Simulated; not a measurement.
# Se6Cl2Cu2Bi4, a composed functional: a self-consistent calculation at fixed positions

Program: an electronic-structure code (development build), plane waves with its own PAW datasets. The cell is a known structure type with other elements put in, at an estimated volume. It was generated, and needn't be a real material.

## Input

Lengths are in Å, energies in eV and positions fractional. Keys for the starting density, mixing and convergence are left out.

```yaml
crystal:
  lattice:
    - [7.773045, 0.0, 0.0]
    - [0.0, 4.003306, 0.0]
    - [-2.657222, 0.0, 10.524386]
  atoms:
    - { symbol: Se, position: [0.04734, 0.25, 0.1522] }
    - { symbol: Se, position: [0.95266, 0.75, 0.8478] }
    - { symbol: Se, position: [0.20156, 0.25, 0.66381] }
    - { symbol: Se, position: [0.79844, 0.75, 0.33619] }
    - { symbol: Cl, position: [0.5955, 0.25, 0.8998] }
    - { symbol: Cl, position: [0.4045, 0.75, 0.1002] }
    - { symbol: Cu, position: [0.04709, 0.25, 0.41366] }
    - { symbol: Cu, position: [0.95291, 0.75, 0.58634] }
    - { symbol: Se, position: [0.69322, 0.25, 0.587] }
    - { symbol: Se, position: [0.30678, 0.75, 0.413] }
    - { symbol: Bi, position: [0.53023, 0.25, 0.3434] }
    - { symbol: Bi, position: [0.46977, 0.75, 0.6566] }
    - { symbol: Bi, position: [0.18924, 0.25, 0.93262] }
    - { symbol: Bi, position: [0.81076, 0.75, 0.06738] }
kpoints:
  mp_grid: { grid: [3, 5, 2], shift: [0.0, 0.0, 0.5] }
magnetization:
  spin_polarized: false
scf:
  occupations: { method: fermi_dirac, width: 0.0143 }
  lower_state_search: "off"
hamiltonian:
  pseudopotentials: { kind: paw }
  xc: { exchange: r2scan, correlation: pbesol }
basis:
  ecutwfc: 500
```

## Result

- Free energy: -98058.8784 eV per cell, -7004.2056 eV per atom (its zero depends on the PAW datasets)
- Energy extrapolated to zero smearing: -98058.8784 eV per cell
- Valence electrons: 208
- k-points at the start of the run: 9
- Spin: not polarised

Electrons near each atom are the smooth valence density's integral over a sphere (radii in Å: Se 1.40, Cl 1.28, Cu 1.40, Bi 1.40). The spheres may overlap, only waves up to 11 Å⁻¹ are summed, and the values aren't ionic charges.

| Atom | Electrons |
|---|---|
| Se 1 | 15.13 |
| Se 2 | 15.13 |
| Se 3 | 15.10 |
| Se 4 | 15.10 |
| Cl 5 | 6.26 |
| Cl 6 | 6.26 |
| Cu 7 | 18.13 |
| Cu 8 | 18.13 |
| Se 9 | 15.14 |
| Se 10 | 15.14 |
| Bi 11 | 12.66 |
| Bi 12 | 12.66 |
| Bi 13 | 12.65 |
| Bi 14 | 12.65 |

Long-wave Fourier components of the smooth valence density, as its integral over the cell times exp(-iG·r), in electrons:

| h k l | d, Å | Re | Im |
|---|---|---|---|
| 0 0 1 | 10.524 | -35.5 | 0.00 |
| 1 0 0 | 7.537 | 35.1 | 0.00 |
| 1 0 -1 | 6.991 | -1.39 | 0.00 |
| 1 0 1 | 5.521 | 10.8 | 0.00 |
| 0 0 2 | 5.262 | 16.4 | 0.00 |
| 1 0 -2 | 4.916 | 2.84 | 0.00 |
| 1 0 2 | 3.891 | 14.8 | 0.00 |
| 2 0 -1 | 3.860 | -8.97 | 0.00 |
| 2 0 0 | 3.768 | 15.2 | 0.00 |
| 0 1 1 | 3.742 | -5.18 | 0.00 |
| 0 1 -1 | 3.742 | 5.18 | 0.00 |
| 1 1 0 | 3.535 | -25.2 | 0.00 |
| 1 -1 0 | 3.535 | 25.2 | 0.00 |
| 1 0 -3 | 3.528 | -7.13 | 0.00 |

This state isn't known to be the ground state.
